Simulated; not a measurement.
# Pd, a composed functional: a self-consistent calculation at fixed positions

Program: an electronic-structure code (development build), plane waves with its own PAW datasets. The system is an isolated atom, molecule or cluster in a periodic box.

## Input

Lengths are in Å, energies in eV and positions fractional. Keys for the starting density, mixing and convergence are left out.

```yaml
crystal:
  lattice:
    - [10.481984, 0.0, 0.0]
    - [0.0, 10.849853, 0.0]
    - [0.0, 0.0, 10.467217]
  atoms:
    - { symbol: Pd, position: [0.5, 0.5, 0.5], spin: 2.0 }
kpoints:
  mp_grid: { grid: [1, 1, 1], shift: [0.0, 0.0, 0.0] }
magnetization:
  spin_polarized: true
scf:
  occupations: { method: gaussian, width: 0.0129 }
hamiltonian:
  pseudopotentials: { kind: paw }
  xc: { exchange: r2scan, correlation: pbe }
basis:
  ecutwfc: 500
```

## Result

- Free energy: -6981.0888 eV per cell, -6981.0888 eV per atom (its zero depends on the PAW datasets)
- Energy extrapolated to zero smearing: -6981.0888 eV per cell
- Valence electrons: 18
- k-points at the start of the run: 1
- Spin: collinear, with every site's spin moment under 0.01 μB

Electrons near each atom are the smooth valence density's integral over a sphere (radii in Å: Pd 1.40). The spheres may overlap, only waves up to 11 Å⁻¹ are summed, and the values aren't ionic charges.

| Atom | Electrons |
|---|---|
| Pd 1 | 17.07 |

Long-wave Fourier components of the smooth valence density, as its integral over the cell times exp(-iG·r), in electrons:

| h k l | d, Å | Re | Im |
|---|---|---|---|
| 0 1 0 | 10.850 | -17.4 | 0.00 |
| 1 0 0 | 10.482 | -17.3 | 0.00 |
| 0 0 1 | 10.467 | -17.3 | 0.00 |
| 1 1 0 | 7.539 | 16.8 | 0.00 |
| 1 -1 0 | 7.539 | 16.8 | 0.00 |
| 0 1 1 | 7.533 | 16.8 | 0.00 |
| 0 1 -1 | 7.533 | 16.8 | 0.00 |
| 1 0 1 | 7.407 | 16.7 | 0.00 |
| 1 0 -1 | 7.407 | 16.7 | 0.00 |
| 1 1 1 | 6.117 | -16.2 | 0.00 |
| 1 1 -1 | 6.117 | -16.2 | 0.00 |
| 1 -1 1 | 6.117 | -16.2 | 0.00 |
| 1 -1 -1 | 6.117 | -16.2 | 0.00 |
| 0 2 0 | 5.425 | 15.7 | 0.00 |

This state isn't known to be the ground state.
